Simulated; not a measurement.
# Tb6Ge2, r2SCAN: a self-consistent calculation at fixed positions

Program: an electronic-structure code (development build), plane waves with its own PAW datasets. The cell is a known structure type with other elements put in, at an estimated volume. It was generated, and needn't be a real material.

## Input

Lengths are in Å, energies in eV and positions fractional. Keys for the starting density, mixing and convergence are left out.

```yaml
crystal:
  lattice:
    - [0.0, 6.23618445, 0.0]
    - [6.23618445, 0.0, 0.0]
    - [3.11809173, 3.11809173, -4.49133461]
  atoms:
    - { symbol: Tb, position: [0.726, 0.226, 0.0], spin: 6.0 }
    - { symbol: Tb, position: [0.226, 0.274, 0.0], spin: 6.0 }
    - { symbol: Tb, position: [0.274, 0.774, 0.0], spin: 6.0 }
    - { symbol: Tb, position: [0.774, 0.726, 0.0], spin: 6.0 }
    - { symbol: Tb, position: [0.75, 0.25, 0.5], spin: 6.0 }
    - { symbol: Tb, position: [0.25, 0.75, 0.5], spin: 6.0 }
    - { symbol: Ge, position: [0.25, 0.25, 0.5] }
    - { symbol: Ge, position: [0.75, 0.75, 0.5] }
kpoints:
  mp_grid: { grid: [4, 4, 4], shift: [0.0, 0.0, 0.5] }
magnetization:
  spin_polarized: true
scf:
  occupations: { method: gaussian, width: 0.2888 }
  lower_state_search: "off"
hamiltonian:
  pseudopotentials: { kind: paw }
  xc: r2scan
basis:
  ecutwfc: 500
```

## Result

- Free energy: -68349.8395 eV per cell, -8543.7299 eV per atom (its zero depends on the PAW datasets)
- Energy extrapolated to zero smearing: -68349.6459 eV per cell
- Valence electrons: 142
- k-points at the start of the run: 11
- Spin: collinear
- Total spin moment of the cell: about 39.1 μB

Electrons near each atom are the smooth valence density's integral over a sphere (radii in Å: Tb 1.40, Ge 1.40). The spheres may overlap, only waves up to 11 Å⁻¹ are summed, and the values aren't ionic charges. The spin moments are the program's own, from other spheres that don't overlap.

| Atom | Electrons | Spin moment, μB |
|---|---|---|
| Tb 1 | 17.04 | 6.27 |
| Tb 2 | 17.04 | 6.27 |
| Tb 3 | 17.04 | 6.27 |
| Tb 4 | 17.04 | 6.27 |
| Tb 5 | 17.09 | 6.28 |
| Tb 6 | 17.09 | 6.28 |
| Ge 7 | 13.08 | -0.11 |
| Ge 8 | 13.08 | -0.11 |

Long-wave Fourier components of the smooth valence density, as its integral over the cell times exp(-iG·r), in electrons:

| h k l | d, Å | Re | Im |
|---|---|---|---|
| 0 0 1 | 4.491 | 6.16 | 0.00 |
| 1 1 1 | 4.410 | -7.41 | 0.00 |
| 1 -1 0 | 4.410 | -7.41 | 0.00 |
| 1 1 2 | 3.147 | 2.58 | 0.00 |
| 1 -1 1 | 3.147 | 2.58 | 0.00 |
| 1 -1 -1 | 3.147 | 2.58 | 0.00 |
| 1 1 0 | 3.147 | 2.58 | 0.00 |
| 0 2 1 | 3.118 | -1.46 | 0.00 |
| 2 0 1 | 3.118 | -1.46 | 0.00 |
| 1 2 2 | 2.663 | 12.1 | 0.00 |
| 2 1 2 | 2.663 | -12.1 | 0.00 |
| 1 2 1 | 2.663 | 12.1 | 0.00 |
| 1 -2 0 | 2.663 | -12.1 | 0.00 |
| 1 -2 -1 | 2.663 | -12.1 | 0.00 |

This state isn't known to be the ground state. An open f shell has many self-consistent states, and a run often ends in a higher one.
